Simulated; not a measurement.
# PtGeHf, PBE: a self-consistent calculation at fixed positions

Program: an electronic-structure code (development build), plane waves with its own PAW datasets. The cell is a known structure type with other elements put in, then strained and with its atoms displaced. It was generated, and needn't be a real material.

## Input

Lengths are in Å, energies in eV and positions fractional. Keys for the starting density, mixing and convergence are left out.

```yaml
crystal:
  lattice:
    - [-0.129297, 3.285569, 3.194024]
    - [2.8876, 0.031497, 3.033229]
    - [2.849307, 3.086482, 0.06979]
  atoms:
    - { symbol: Pt, position: [0.468902, 0.491724, 0.470469] }
    - { symbol: Ge, position: [0.033821, 0.029016, 0.003374] }
    - { symbol: Hf, position: [0.249415, 0.208355, 0.241901] }
kpoints:
  mp_grid: { grid: [5, 5, 5], shift: [0.5, 0.5, 0.0] }
magnetization:
  spin_polarized: false
scf:
  occupations: { method: fermi_dirac }
  lower_state_search: "off"
hamiltonian:
  pseudopotentials: { kind: paw }
  xc: pbe
basis:
  ecutwfc: 420
```

## Result

- Free energy: -32538.8729 eV per cell, -10846.2910 eV per atom (its zero depends on the PAW datasets)
- Energy extrapolated to zero smearing: -32538.8447 eV per cell
- Valence electrons: 58
- k-points at the start of the run: 63
- Spin: not polarised

Electrons near each atom are the smooth valence density's integral over a sphere (radii in Å: Pt 1.40, Ge 1.40, Hf 1.40). The spheres may overlap, only waves up to 11 Å⁻¹ are summed, and the values aren't ionic charges.

| Atom | Electrons |
|---|---|
| Pt 1 | 17.19 |
| Ge 2 | 13.37 |
| Hf 3 | 24.51 |

Long-wave Fourier components of the smooth valence density, as the integral over the cell of the density times exp(-iG·r), in electrons:

| h k l | d, Å | Re | Im |
|---|---|---|---|
| 1 0 0 | 3.713 | -1.93 | -24.4 |
| 1 1 1 | 3.506 | -7.59 | 8.66 |
| 0 1 0 | 3.470 | 2.99 | -20.8 |
| 0 0 1 | 3.415 | -0.57 | -21.2 |
| 1 0 1 | 3.160 | 2.24 | 0.94 |
| 1 1 0 | 3.072 | 2.73 | -5.74 |
| 0 1 1 | 2.929 | 3.34 | -4.74 |
| 2 1 1 | 2.287 | 26.1 | 4.25 |
| 1 -1 0 | 2.208 | 28.5 | -2.63 |
| 1 0 -1 | 2.149 | 28.0 | -2.04 |
| 0 1 -1 | 2.127 | 27.3 | 0.55 |
| 1 1 2 | 2.093 | 24.2 | 5.36 |
| 1 2 1 | 2.091 | 22.9 | 5.87 |
| 2 0 1 | 1.963 | 0.66 | 5.35 |

This state isn't known to be the ground state.
